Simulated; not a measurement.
# SrO6B2Sn, r2SCAN: a self-consistent calculation at fixed positions

Program: an electronic-structure code (development build), plane waves with its own PAW datasets. The cell is disordered. It was generated, and needn't be a real material.

## Input

Lengths are in Å, energies in eV and positions fractional. Keys for the starting density, mixing and convergence are left out.

```yaml
crystal:
  lattice:
    - [4.565336, 1.448836, -0.805662]
    - [-0.144559, 5.012938, -0.266522]
    - [0.673562, -0.048263, 5.750487]
  atoms:
    - { symbol: Sr, position: [0.497762, 0.071148, 0.895054] }
    - { symbol: O, position: [0.966643, 0.410263, 0.093751] }
    - { symbol: O, position: [0.092655, 0.773483, 0.062649] }
    - { symbol: O, position: [0.263649, 0.753207, 0.563634] }
    - { symbol: O, position: [0.13257, 0.081131, 0.258478] }
    - { symbol: O, position: [0.446581, 0.5483, 0.18769] }
    - { symbol: O, position: [0.617471, 0.498227, 0.490386] }
    - { symbol: B, position: [0.27392, 0.354532, 0.464086] }
    - { symbol: B, position: [0.949238, 0.240209, 0.644417] }
    - { symbol: Sn, position: [0.789439, 0.871113, 0.394318] }
kpoints:
  mp_grid: { grid: [4, 4, 3], shift: [0.5, 0.0, 0.5] }
magnetization:
  spin_polarized: false
scf:
  occupations: { method: fermi_dirac, width: 0.0143 }
  lower_state_search: "off"
hamiltonian:
  pseudopotentials: { kind: paw }
  xc: r2scan
basis:
  ecutwfc: 500
```

## Result

- Free energy: -13296.4713 eV per cell, -1329.6471 eV per atom (its zero depends on the PAW datasets)
- Energy extrapolated to zero smearing: -13296.4696 eV per cell
- Valence electrons: 66
- k-points at the start of the run: 24
- Spin: not polarised

Electrons near each atom are the smooth valence density's integral over a sphere (radii in Å: Sr 1.40, O 0.95, B 1.15, Sn 1.40). The spheres may overlap, only waves up to 11 Å⁻¹ are summed, and the values aren't ionic charges.

| Atom | Electrons |
|---|---|
| Sr 1 | 7.96 |
| O 2 | 5.30 |
| O 3 | 5.34 |
| O 4 | 5.44 |
| O 5 | 5.39 |
| O 6 | 5.32 |
| O 7 | 5.46 |
| B 8 | 2.13 |
| B 9 | 2.19 |
| Sn 10 | 12.04 |

Long-wave Fourier components of the smooth valence density, as its integral over the cell times exp(-iG·r), in electrons:

| h k l | d, Å | Re | Im |
|---|---|---|---|
| 0 0 1 | 5.773 | -5.80 | -15.1 |
| 0 1 0 | 4.816 | 3.26 | 7.84 |
| 1 0 0 | 4.659 | 1.31 | -0.38 |
| 1 1 0 | 3.937 | 3.53 | 1.96 |
| 0 1 -1 | 3.793 | -4.64 | -8.59 |
| 1 0 -1 | 3.702 | 1.14 | -0.21 |
| 0 1 1 | 3.610 | 3.64 | -4.74 |
| 1 0 1 | 3.554 | 4.45 | -13.2 |
| 1 1 -1 | 3.375 | -4.96 | 2.39 |
| 1 1 1 | 3.143 | -5.57 | -2.14 |
| 1 -1 0 | 2.964 | 3.98 | -0.28 |
| 0 0 2 | 2.886 | 8.23 | -0.93 |
| 1 -1 1 | 2.641 | -8.44 | -16.0 |
| 1 -1 -1 | 2.632 | -13.6 | 8.04 |

This state isn't known to be the ground state.
